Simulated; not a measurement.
# O6WSr2Co, PBE with spin-orbit coupling: a self-consistent calculation at fixed positions

Program: an electronic-structure code (development build), plane waves with its own PAW datasets. The cell is a known structure type with other elements put in, at an estimated volume. It was generated, and needn't be a real material.

## Input

Lengths are in Å, energies in eV and positions fractional. Keys for the starting density, mixing and convergence are left out.

```yaml
crystal:
  lattice:
    - [0.0, 5.51305, 0.0]
    - [5.51305, 0.0, 0.0]
    - [2.756525, 2.756525, -3.925187]
  atoms:
    - { symbol: O, position: [0.227, 0.289, 0.0] }
    - { symbol: O, position: [0.289, 0.773, 0.0] }
    - { symbol: O, position: [0.773, 0.711, 0.0] }
    - { symbol: O, position: [0.711, 0.227, 0.0] }
    - { symbol: O, position: [0.255, 0.255, 0.49] }
    - { symbol: O, position: [0.745, 0.745, 0.51] }
    - { symbol: W, position: [0.5, 0.5, 0.0] }
    - { symbol: Sr, position: [0.75, 0.25, 0.5] }
    - { symbol: Sr, position: [0.25, 0.75, 0.5] }
    - { symbol: Co, position: [0.0, 0.0, 0.0] }
kpoints:
  mp_grid: { grid: [4, 4, 5], shift: [0.0, 0.0, 0.0] }
magnetization:
  noncollinear: true
  spin_orbit: true
scf:
  occupations: { method: fermi_dirac }
hamiltonian:
  pseudopotentials: { kind: paw_fr }
  xc: pbe
basis:
  ecutwfc: 420
```

## Result

- Free energy: -26037.8782 eV per cell, -2603.7878 eV per atom (its zero depends on the PAW datasets)
- Energy extrapolated to zero smearing: -26037.8132 eV per cell
- Valence electrons: 87
- k-points at the start of the run: 42
- Spin: spinor wavefunctions, with every site's spin moment under 0.01 μB

Electrons near each atom are the smooth valence density's integral over a sphere (radii in Å: O 0.95, W 1.40, Sr 1.40, Co 1.39). The spheres may overlap, only waves up to 11 Å⁻¹ are summed, and the values aren't ionic charges.

| Atom | Electrons |
|---|---|
| O 1 | 5.77 |
| O 2 | 5.77 |
| O 3 | 5.77 |
| O 4 | 5.77 |
| O 5 | 5.76 |
| O 6 | 5.76 |
| W 7 | 13.72 |
| Sr 8 | 8.07 |
| Sr 9 | 8.07 |
| Co 10 | 17.06 |

Long-wave Fourier components of the smooth valence density, as its integral over the cell times exp(-iG·r), in electrons:

| h k l | d, Å | Re | Im |
|---|---|---|---|
| 0 1 0 | 4.512 | 3.18 | 0.00 |
| 0 1 1 | 4.512 | 3.18 | 0.00 |
| 1 0 0 | 4.512 | 3.18 | 0.00 |
| 1 0 1 | 4.512 | 3.18 | 0.00 |
| 0 0 1 | 3.925 | 21.2 | 0.00 |
| 1 1 1 | 3.898 | 20.4 | 0.00 |
| 1 -1 0 | 3.898 | 20.4 | 0.00 |
| 1 1 0 | 2.766 | 17.7 | 0.00 |
| 1 1 2 | 2.766 | 17.7 | 0.00 |
| 1 -1 1 | 2.766 | 17.7 | 0.00 |
| 1 -1 -1 | 2.766 | 17.7 | 0.00 |
| 0 2 1 | 2.756 | 19.6 | 0.00 |
| 2 0 1 | 2.756 | 19.6 | 0.00 |
| 0 1 2 | 2.364 | 5.64 | 0.00 |

A later search on this cell and these settings reached a state 38 meV per atom lower, so the state above isn't the ground state.
